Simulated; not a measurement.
# O6Si2Mg2, r2SCAN: a self-consistent calculation at fixed positions

Program: an electronic-structure code (development build), plane waves with its own PAW datasets. The cell is disordered. It was generated, and needn't be a real material.

## Input

Lengths are in Å, energies in eV and positions fractional. Keys for the starting density, mixing and convergence are left out.

```yaml
crystal:
  lattice:
    - [4.722546, -0.080252, -0.72847]
    - [-0.168886, 3.357944, 0.428216]
    - [-0.76377, 0.216091, 4.125042]
  atoms:
    - { symbol: O, position: [0.720148, 0.373979, 0.772004] }
    - { symbol: O, position: [0.138711, 0.394791, 0.907564] }
    - { symbol: Si, position: [0.883442, 0.492454, 0.40603] }
    - { symbol: Si, position: [0.462577, 0.577859, 0.375827] }
    - { symbol: O, position: [0.340532, 0.172902, 0.801157] }
    - { symbol: O, position: [0.607016, 0.302313, 0.06781] }
    - { symbol: O, position: [0.578851, 0.087045, 0.397331] }
    - { symbol: O, position: [0.678386, 0.867559, 0.076176] }
    - { symbol: Mg, position: [0.924719, 0.897088, 0.77969] }
    - { symbol: Mg, position: [0.157542, 0.045965, 0.341637] }
kpoints:
  mp_grid: { grid: [4, 5, 5], shift: [0.0, 0.0, 0.0] }
magnetization:
  spin_polarized: false
scf:
  occupations: { method: cold, width: 0.0203 }
  lower_state_search: "off"
hamiltonian:
  pseudopotentials: { kind: paw }
  xc: r2scan
basis:
  ecutwfc: 500
```

## Result

- Free energy: -8503.0028 eV per cell, -850.3003 eV per atom (its zero depends on the PAW datasets)
- Energy extrapolated to zero smearing: -8503.0027 eV per cell
- Valence electrons: 64
- k-points at the start of the run: 51
- Spin: not polarised

Electrons near each atom are the smooth valence density's integral over a sphere (radii in Å: O 0.95, Si 1.40, Mg 1.40). The spheres may overlap, only waves up to 11 Å⁻¹ are summed, and the values aren't ionic charges.

| Atom | Electrons |
|---|---|
| O 1 | 6.21 |
| O 2 | 5.97 |
| Si 3 | 6.25 |
| Si 4 | 6.16 |
| O 5 | 6.01 |
| O 6 | 6.35 |
| O 7 | 6.31 |
| O 8 | 6.10 |
| Mg 9 | 11.41 |
| Mg 10 | 11.10 |

Long-wave Fourier components of the smooth valence density, as the integral over the cell of the density times exp(-iG·r), in electrons:

| h k l | d, Å | Re | Im |
|---|---|---|---|
| 1 0 0 | 4.509 | 0.44 | 4.97 |
| 0 0 1 | 3.910 | 5.24 | 3.80 |
| 1 0 -1 | 3.577 | 1.63 | -2.38 |
| 0 1 0 | 3.330 | 11.3 | -10.3 |
| 0 1 1 | 2.772 | -4.59 | -5.82 |
| 1 -1 0 | 2.713 | 7.42 | -8.45 |
| 1 -1 -1 | 2.679 | -0.11 | 0.33 |
| 1 1 0 | 2.646 | -2.16 | 4.46 |
| 1 0 1 | 2.573 | -4.08 | 9.83 |
| 0 1 -1 | 2.350 | -5.81 | 3.86 |
| 2 0 -1 | 2.299 | 11.2 | -1.55 |
| 2 0 0 | 2.255 | -3.51 | -10.8 |
| 1 1 -1 | 2.251 | 3.21 | 4.56 |
| 1 1 1 | 2.136 | -8.95 | 4.89 |

This state isn't known to be the ground state.
